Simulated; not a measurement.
# Ir4Sb12, PBE: a self-consistent calculation at fixed positions

Program: an electronic-structure code (development build), plane waves with its own PAW datasets. The cell is disordered. It was generated, and needn't be a real material.

## Input

Lengths are in Å, energies in eV and positions fractional. Keys for the starting density, mixing and convergence are left out.

```yaml
crystal:
  lattice:
    - [7.094151, -0.072477, -0.141529]
    - [-0.622993, 7.186142, -1.78275]
    - [0.988116, 2.071504, 7.632971]
  atoms:
    - { symbol: Ir, position: [0.365911, 0.437944, 0.401427] }
    - { symbol: Ir, position: [0.165172, 0.84973, 0.613223] }
    - { symbol: Ir, position: [0.886743, 0.519378, 0.69145] }
    - { symbol: Ir, position: [0.159368, 0.700799, 0.967175] }
    - { symbol: Sb, position: [0.811027, 0.011562, 0.533726] }
    - { symbol: Sb, position: [0.114211, 0.238285, 0.828022] }
    - { symbol: Sb, position: [0.020212, 0.620177, 0.331068] }
    - { symbol: Sb, position: [0.524062, 0.252312, 0.685756] }
    - { symbol: Sb, position: [0.501673, 0.661059, 0.700652] }
    - { symbol: Sb, position: [0.060127, 0.005276, 0.206595] }
    - { symbol: Sb, position: [0.458859, 0.052604, 0.367626] }
    - { symbol: Sb, position: [0.445345, 0.017278, 0.99651] }
    - { symbol: Sb, position: [0.832444, 0.419261, 0.060794] }
    - { symbol: Sb, position: [0.836115, 0.911744, 0.894523] }
    - { symbol: Sb, position: [0.609406, 0.729248, 0.196087] }
    - { symbol: Sb, position: [0.418058, 0.414953, 0.02227] }
kpoints:
  mp_grid: { grid: [3, 3, 3], shift: [0.0, 0.5, 0.5] }
magnetization:
  spin_polarized: false
scf:
  occupations: { method: fermi_dirac, width: 0.0684 }
  lower_state_search: "off"
hamiltonian:
  pseudopotentials: { kind: paw }
  xc: pbe
basis:
  ecutwfc: 420
```

## Result

- Free energy: -125545.7506 eV per cell, -7846.6094 eV per atom (its zero depends on the PAW datasets)
- Energy extrapolated to zero smearing: -125545.6474 eV per cell
- Valence electrons: 248
- k-points at the start of the run: 14
- Spin: not polarised

Electrons near each atom are the smooth valence density's integral over a sphere (radii in Å: Ir 1.40, Sb 1.40). The spheres may overlap, only waves up to 11 Å⁻¹ are summed, and the values aren't ionic charges.

| Atom | Electrons |
|---|---|
| Ir 1 | 15.58 |
| Ir 2 | 15.58 |
| Ir 3 | 15.56 |
| Ir 4 | 15.65 |
| Sb 5 | 13.01 |
| Sb 6 | 13.00 |
| Sb 7 | 12.95 |
| Sb 8 | 13.08 |
| Sb 9 | 12.91 |
| Sb 10 | 12.98 |
| Sb 11 | 13.04 |
| Sb 12 | 13.10 |
| Sb 13 | 13.01 |
| Sb 14 | 13.05 |
| Sb 15 | 13.04 |
| Sb 16 | 13.09 |

Long-wave Fourier components of the smooth valence density, as the integral over the cell of the density times exp(-iG·r), in electrons:

| h k l | d, Å | Re | Im |
|---|---|---|---|
| 0 0 1 | 7.927 | 11.5 | 13.1 |
| 0 1 0 | 7.399 | -2.19 | 16.8 |
| 1 0 0 | 7.030 | -2.25 | -11.4 |
| 1 0 1 | 5.553 | -0.75 | 6.67 |
| 0 1 1 | 5.465 | 0.87 | -3.25 |
| 0 1 -1 | 5.355 | -10.7 | 2.49 |
| 1 -1 0 | 5.344 | 3.28 | -18.7 |
| 1 0 -1 | 5.008 | 9.92 | -7.48 |
| 1 1 0 | 4.880 | 1.15 | 20.1 |
| 1 -1 1 | 4.569 | 1.50 | -2.28 |
| 1 1 1 | 4.324 | -3.08 | -6.77 |
| 1 -1 -1 | 4.305 | -0.03 | 5.72 |
| 1 1 -1 | 4.006 | -7.85 | -23.8 |
| 0 0 2 | 3.964 | 2.97 | -5.31 |

This state isn't known to be the ground state.
